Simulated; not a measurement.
# LiIrF6, PBEsol with spin-orbit coupling: a self-consistent calculation at fixed positions

Program: an electronic-structure code (development build), plane waves with its own PAW datasets. The cell is a known structure type with other elements put in, at an estimated volume. It was generated, and needn't be a real material.

## Input

Lengths are in Å, energies in eV and positions fractional. Keys for the starting density, mixing and convergence are left out.

```yaml
crystal:
  lattice:
    - [2.506017, 4.340545, 0.0]
    - [-2.506017, 4.340545, 0.0]
    - [0.0, -2.893696, 4.512266]
  atoms:
    - { symbol: Li, position: [0.5, 0.5, 0.5] }
    - { symbol: Ir, position: [0.0, 0.0, 0.0], spin: 1, spin_axis: [0.0, -0.53983, 0.84178] }
    - { symbol: F, position: [0.2352, 0.8902, 0.7615] }
    - { symbol: F, position: [0.6361, 0.2352, 0.7615] }
    - { symbol: F, position: [0.8902, 0.6361, 0.7615] }
    - { symbol: F, position: [0.7648, 0.1098, 0.2385] }
    - { symbol: F, position: [0.3639, 0.7648, 0.2385] }
    - { symbol: F, position: [0.1098, 0.3639, 0.2385] }
kpoints:
  mp_grid: { grid: [4, 4, 4], shift: [0.0, 0.0, 0.5] }
magnetization:
  noncollinear: true
  spin_orbit: true
scf:
  occupations: { method: fermi_dirac }
hamiltonian:
  pseudopotentials: { kind: paw_fr }
  xc: pbesol
basis:
  ecutwfc: 420
```

## Result

- Free energy: -16834.6244 eV per cell, -2104.3281 eV per atom (its zero depends on the PAW datasets)
- Energy extrapolated to zero smearing: -16834.5845 eV per cell
- Valence electrons: 62
- k-points at the start of the run: 32
- Spin: spinor wavefunctions
- Total spin moment of the cell: about (0.0, 0.0, 1.2) μB

Electrons near each atom are the smooth valence density's integral over a sphere (radii in Å: Li 1.40, Ir 1.40, F 0.96). The spheres may overlap, only waves up to 11 Å⁻¹ are summed, and the values aren't ionic charges. The spin moments are the program's own, under a smooth weight round each atom that overlaps its neighbours', so an atom can show some of a neighbour's spin and they needn't add up to the total.

| Atom | Electrons | Spin moment (x, y, z), μB |
|---|---|---|
| Li 1 | 3.29 | 0.00, 0.00, 0.01 |
| Ir 2 | 17.31 | 0.00, -0.01, 0.65 |
| F 3 | 6.74 | 0.01, 0.01, 0.13 |
| F 4 | 6.74 | -0.01, 0.00, 0.13 |
| F 5 | 6.74 | 0.01, -0.01, 0.13 |
| F 6 | 6.74 | 0.01, 0.01, 0.13 |
| F 7 | 6.74 | -0.01, 0.00, 0.13 |
| F 8 | 6.74 | 0.01, -0.01, 0.13 |

Long-wave Fourier components of the smooth valence density, as its integral over the cell times exp(-iG·r), in electrons:

| h k l | d, Å | Re | Im |
|---|---|---|---|
| 0 0 1 | 4.512 | 13.2 | 0.00 |
| 0 1 0 | 4.133 | 12.6 | 0.00 |
| 1 0 0 | 4.133 | 12.6 | 0.00 |
| 1 1 -1 | 4.133 | 12.6 | 0.00 |
| 0 1 -1 | 3.654 | 18.0 | 0.00 |
| 1 0 -1 | 3.654 | 18.0 | 0.00 |
| 1 1 0 | 3.654 | 18.0 | 0.00 |
| 0 1 1 | 2.669 | 6.41 | 0.00 |
| 1 0 1 | 2.669 | 6.41 | 0.00 |
| 1 1 -2 | 2.669 | 6.41 | 0.00 |
| 1 -1 0 | 2.506 | -3.92 | 0.00 |
| 1 2 -1 | 2.506 | -3.92 | 0.00 |
| 2 1 -1 | 2.506 | -3.92 | 0.00 |
| 0 1 -2 | 2.297 | 4.16 | 0.00 |

This state isn't known to be the ground state.
